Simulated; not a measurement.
# H2C3, a composed functional: a self-consistent calculation at fixed positions

Program: an electronic-structure code (development build), plane waves with its own PAW datasets. The cell is a known structure type with other elements put in, at an estimated volume. It was generated, and needn't be a real material.

## Input

Lengths are in Å, energies in eV and positions fractional. Keys for the starting density, mixing and convergence are left out.

```yaml
crystal:
  lattice:
    - [2.02181, 1.966986, 0.0]
    - [2.02181, -1.966986, 0.0]
    - [-1.027076, 0.0, -4.045529]
  atoms:
    - { symbol: H, position: [0.8087, 0.8087, 0.2011] }
    - { symbol: H, position: [0.1913, 0.1913, 0.7989] }
    - { symbol: C, position: [0.2989, 0.2989, 0.2615] }
    - { symbol: C, position: [0.7011, 0.7011, 0.7385] }
    - { symbol: C, position: [0.5, 0.5, 0.5] }
kpoints:
  mp_grid: { grid: [4, 4, 3], shift: [0, 0, 0] }
magnetization:
  spin_polarized: false
scf:
  occupations: { method: cold, width: 0.2485 }
hamiltonian:
  pseudopotentials: { kind: paw }
  xc:
    exchange: pbe
    correlation: pbe
    exx: [{ coeff: 0.374, omega: 1.16 }, { coeff: 0.127 }]
basis:
  ecutwfc: 420
```

## Result

The hybrid ran on the mesh above. Its free energy and density were then corrected to a 6×6×5 mesh, by adding the change that a PBE run showed between the two meshes.

- Free energy: -770.0685 eV per cell, -154.0137 eV per atom (its zero depends on the PAW datasets)
- Valence electrons: 14
- k-points at the start of the run: 17
- Spin: not polarised

Electrons near each atom are the smooth valence density's integral over a sphere (radii in Å: H 0.66, C 1.06). The spheres may overlap, only waves up to 11 Å⁻¹ are summed, and the values aren't ionic charges.

| Atom | Electrons |
|---|---|
| H 1 | 0.43 |
| H 2 | 0.43 |
| C 3 | 4.41 |
| C 4 | 4.41 |
| C 5 | 5.66 |

Long-wave Fourier components of the smooth valence density, as the integral over the cell of the density times exp(-iG·r), in electrons:

| h k l | d, Å | Re | Im |
|---|---|---|---|
| 0 0 1 | 4.045 | -2.83 | 0.00 |
| 0 1 0 | 2.776 | -3.05 | 0.00 |
| 1 0 0 | 2.776 | -3.05 | 0.00 |
| 0 1 -1 | 2.502 | 4.99 | 0.00 |
| 1 0 -1 | 2.502 | 4.99 | 0.00 |
| 0 1 1 | 2.123 | -0.26 | 0.00 |
| 1 0 1 | 2.123 | -0.26 | 0.00 |
| 0 0 2 | 2.023 | -1.36 | 0.00 |
| 1 -1 0 | 1.967 | 4.36 | 0.00 |
| 1 1 -1 | 1.963 | -3.08 | 0.00 |
| 1 1 0 | 1.960 | -0.86 | 0.00 |
| 0 1 -2 | 1.790 | -1.30 | 0.00 |
| 1 0 -2 | 1.790 | -1.30 | 0.00 |
| 1 -1 1 | 1.769 | -1.10 | 0.00 |

This state isn't known to be the ground state.
